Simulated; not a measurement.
# Mn2Ge2O6, r2SCAN +U: a self-consistent calculation at fixed positions

Program: an electronic-structure code (development build), plane waves with its own PAW datasets. The cell matches entry 2000246 of the Crystallography Open Database, at 0.972 times its volume per atom.

## Input

Lengths are in Å, energies in eV and positions fractional. Keys for the starting density, mixing and convergence are left out.

```yaml
crystal:
  lattice:
    - [2.48388451, 1.43407331, 4.72989106]
    - [-2.48388451, 1.43407331, 4.72989106]
    - [0.0, -2.86814661, 4.72989106]
  atoms:
    - { symbol: Mn, position: [0.36388, 0.36388, 0.36388] }
    - { symbol: Mn, position: [0.63612, 0.63612, 0.63612] }
    - { symbol: Ge, position: [0.15687, 0.15687, 0.15687] }
    - { symbol: Ge, position: [0.84313, 0.84313, 0.84313] }
    - { symbol: O, position: [0.5599, 0.9582, 0.204] }
    - { symbol: O, position: [0.204, 0.5599, 0.9582] }
    - { symbol: O, position: [0.9582, 0.204, 0.5599] }
    - { symbol: O, position: [0.4401, 0.0418, 0.796] }
    - { symbol: O, position: [0.796, 0.4401, 0.0418] }
    - { symbol: O, position: [0.0418, 0.796, 0.4401] }
kpoints:
  mp_grid: { grid: [5, 5, 5], shift: [0.0, 0.0, 0.0] }
magnetization:
  spin_polarized: true
scf:
  occupations: { method: cold, width: 0.0196 }
hamiltonian:
  pseudopotentials: { kind: paw }
  xc: r2scan
  hubbard:
    projectors: all-electron-ortho-atomic
    sites: [{ species: Mn, l: d, u_eff: 3.25 }]
basis:
  ecutwfc: 500
```

## Result

- Free energy: -19827.6000 eV per cell, -1982.7600 eV per atom (its zero depends on the PAW datasets)
- Energy extrapolated to zero smearing: -19827.6000 eV per cell
- Valence electrons: 94
- k-points at the start of the run: 63 (the crystal's symmetry wasn't imposed)
- Spin: collinear
- Total spin moment of the cell: about 0.0 μB

Electrons near each atom are the smooth valence density's integral over a sphere (radii in Å: Mn 1.40, Ge 1.40, O 0.95). The spheres may overlap, only waves up to 11 Å⁻¹ are summed, and the values aren't ionic charges. The spin moments are the program's own, from other spheres that don't overlap.

| Atom | Electrons | Spin moment, μB |
|---|---|---|
| Mn 1 | 14.21 | -4.16 |
| Mn 2 | 14.21 | 4.16 |
| Ge 3 | 14.62 | 0.00 |
| Ge 4 | 14.62 | 0.00 |
| O 5 | 5.85 | 0.01 |
| O 6 | 5.85 | 0.01 |
| O 7 | 5.85 | 0.01 |
| O 8 | 5.85 | -0.01 |
| O 9 | 5.85 | -0.01 |
| O 10 | 5.85 | -0.01 |

Long-wave Fourier components of the smooth valence density, as its integral over the cell times exp(-iG·r), in electrons:

| h k l | d, Å | Re | Im |
|---|---|---|---|
| 1 1 1 | 4.730 | -7.28 | 0.00 |
| 0 0 1 | 4.117 | -0.21 | 0.00 |
| 0 1 0 | 4.117 | -0.21 | 0.00 |
| 1 0 0 | 4.117 | -0.21 | 0.00 |
| 1 1 0 | 3.679 | -15.1 | 0.00 |
| 0 1 1 | 3.679 | -15.1 | 0.00 |
| 1 0 1 | 3.679 | -15.1 | 0.00 |
| 1 1 2 | 2.737 | -29.0 | 0.00 |
| 2 1 1 | 2.737 | -29.0 | 0.00 |
| 1 2 1 | 2.737 | -29.0 | 0.00 |
| 0 1 -1 | 2.484 | 24.4 | 0.00 |
| 1 0 -1 | 2.484 | 24.4 | 0.00 |
| 1 -1 0 | 2.484 | 24.4 | 0.00 |
| 2 2 1 | 2.369 | 9.63 | 0.00 |

This state isn't known to be the ground state.
